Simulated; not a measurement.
# BrSb4O6K, r2SCAN: a self-consistent calculation at fixed positions

Program: an electronic-structure code (development build), plane waves with its own PAW datasets. The cell is a known structure type with other elements put in, then strained and with its atoms displaced. It was generated, and needn't be a real material.

## Input

Lengths are in Å, energies in eV and positions fractional. Keys for the starting density, mixing and convergence are left out.

```yaml
crystal:
  lattice:
    - [2.731272, 4.715056, -0.010541]
    - [-2.654642, 4.670814, 0.00866]
    - [-0.033337, -0.001885, 9.390119]
  atoms:
    - { symbol: Br, position: [0.989061, 0.982876, 0.002149] }
    - { symbol: Sb, position: [0.335737, 0.337333, 0.214736] }
    - { symbol: Sb, position: [0.662692, 0.666325, 0.21107] }
    - { symbol: Sb, position: [0.330127, 0.341341, 0.781112] }
    - { symbol: Sb, position: [0.654627, 0.662239, 0.782362] }
    - { symbol: O, position: [0.509329, 0.481045, 0.325628] }
    - { symbol: O, position: [0.48894, 0.000372, 0.315577] }
    - { symbol: O, position: [0.997616, 0.501007, 0.316631] }
    - { symbol: O, position: [0.994653, 0.512653, 0.678256] }
    - { symbol: O, position: [0.491634, 0.020737, 0.678925] }
    - { symbol: O, position: [0.496775, 0.502754, 0.67164] }
    - { symbol: K, position: [0.99174, 0.002854, 0.499255] }
kpoints:
  mp_grid: { grid: [4, 4, 2], shift: [0.5, 0.5, 0.0] }
magnetization:
  spin_polarized: false
scf:
  occupations: { method: fermi_dirac }
  lower_state_search: "off"
hamiltonian:
  pseudopotentials: { kind: paw }
  xc: r2scan
basis:
  ecutwfc: 500
```

## Result

- Free energy: -33742.1607 eV per cell, -2811.8467 eV per atom (its zero depends on the PAW datasets)
- Energy extrapolated to zero smearing: -33742.1607 eV per cell
- Valence electrons: 112
- k-points at the start of the run: 16
- Spin: not polarised

Electrons near each atom are the smooth valence density's integral over a sphere (radii in Å: Br 1.40, Sb 1.40, O 0.95, K 1.40). The spheres may overlap, only waves up to 11 Å⁻¹ are summed, and the values aren't ionic charges.

| Atom | Electrons |
|---|---|
| Br 1 | 6.07 |
| Sb 2 | 14.23 |
| Sb 3 | 13.99 |
| Sb 4 | 14.33 |
| Sb 5 | 13.98 |
| O 6 | 5.91 |
| O 7 | 5.96 |
| O 8 | 5.92 |
| O 9 | 5.91 |
| O 10 | 5.95 |
| O 11 | 5.96 |
| K 12 | 7.77 |

Long-wave Fourier components of the smooth valence density, as its integral over the cell times exp(-iG·r), in electrons:

| h k l | d, Å | Re | Im |
|---|---|---|---|
| 0 0 1 | 9.390 | -5.04 | -0.15 |
| 1 0 0 | 4.704 | -23.2 | -0.17 |
| 0 0 2 | 4.695 | -49.6 | -2.02 |
| 1 1 0 | 4.692 | -20.3 | 1.44 |
| 0 1 0 | 4.638 | -23.3 | -0.15 |
| 1 0 -1 | 4.217 | -2.69 | 0.44 |
| 1 1 -1 | 4.198 | -2.12 | -0.59 |
| 1 1 1 | 4.197 | -2.63 | 0.55 |
| 1 0 1 | 4.195 | -1.40 | -0.10 |
| 0 1 1 | 4.168 | -2.40 | 0.63 |
| 0 1 -1 | 4.149 | -1.55 | 1.91 |
| 1 0 -2 | 3.334 | 32.1 | 0.73 |
| 1 1 -2 | 3.320 | 30.9 | -0.58 |
| 1 1 2 | 3.318 | 31.8 | 1.52 |

This state isn't known to be the ground state.
